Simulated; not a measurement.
# PtSe4Mo2, r2SCAN: a self-consistent calculation at fixed positions

Program: an electronic-structure code (development build), plane waves with its own PAW datasets. The cell is a known structure type with other elements put in, at an estimated volume. It was generated, and needn't be a real material.

## Input

Lengths are in Å, energies in eV and positions fractional. Keys for the starting density, mixing and convergence are left out.

```yaml
crystal:
  lattice:
    - [0.0, 3.482133, 0.0]
    - [3.925959, -1.741066, 5.485257]
    - [3.029275, 0.0, -5.485257]
  atoms:
    - { symbol: Pt, position: [0.0, 0.0, 0.0] }
    - { symbol: Se, position: [0.3622, 0.7244, 0.0228] }
    - { symbol: Se, position: [0.6378, 0.2756, 0.9772] }
    - { symbol: Se, position: [0.1045, 0.209, 0.4411] }
    - { symbol: Se, position: [0.8955, 0.791, 0.5589] }
    - { symbol: Mo, position: [0.2569, 0.5138, 0.3095] }
    - { symbol: Mo, position: [0.7431, 0.4862, 0.6905] }
kpoints:
  mp_grid: { grid: [5, 3, 3], shift: [0.0, 0.0, 0.5] }
magnetization:
  spin_polarized: false
scf:
  occupations: { method: fermi_dirac, width: 0.025 }
  lower_state_search: "off"
hamiltonian:
  pseudopotentials: { kind: paw }
  xc: r2scan
total_charge: 1
basis:
  ecutwfc: 500
```

## Result

- Free energy: -44401.5823 eV per cell, -6343.0832 eV per atom (its zero depends on the PAW datasets)
- Energy extrapolated to zero smearing: -44401.5784 eV per cell
- Valence electrons: 109
- k-points at the start of the run: 23
- Spin: not polarised

Electrons near each atom are the smooth valence density's integral over a sphere (radii in Å: Pt 1.40, Se 1.40, Mo 1.40). The spheres may overlap, only waves up to 11 Å⁻¹ are summed, and the values aren't ionic charges.

| Atom | Electrons |
|---|---|
| Pt 1 | 17.06 |
| Se 2 | 15.10 |
| Se 3 | 15.10 |
| Se 4 | 15.21 |
| Se 5 | 15.21 |
| Mo 6 | 12.55 |
| Mo 7 | 12.55 |

Long-wave Fourier components of the smooth valence density, as its integral over the cell times exp(-iG·r), in electrons:

| h k l | d, Å | Re | Im |
|---|---|---|---|
| 0 1 0 | 6.088 | -5.15 | 0.00 |
| 0 0 1 | 5.656 | 8.48 | 0.00 |
| 0 1 -1 | 5.485 | 16.5 | 0.00 |
| 0 1 1 | 3.466 | 5.74 | 0.00 |
| 0 2 -1 | 3.349 | 10.6 | 0.00 |
| 1 -1 0 | 3.348 | 14.4 | 0.00 |
| 1 0 0 | 3.348 | 14.4 | 0.00 |
| 0 1 -2 | 3.131 | 3.77 | 0.00 |
| 0 2 0 | 3.044 | -13.5 | 0.00 |
| 1 0 -1 | 3.043 | 2.69 | 0.00 |
| 1 -1 1 | 3.043 | 2.68 | 0.00 |
| 0 0 2 | 2.828 | 35.2 | 0.00 |
| 0 2 -2 | 2.743 | -38.1 | 0.00 |
| 1 -1 -1 | 2.742 | -37.6 | 0.00 |

This state isn't known to be the ground state.
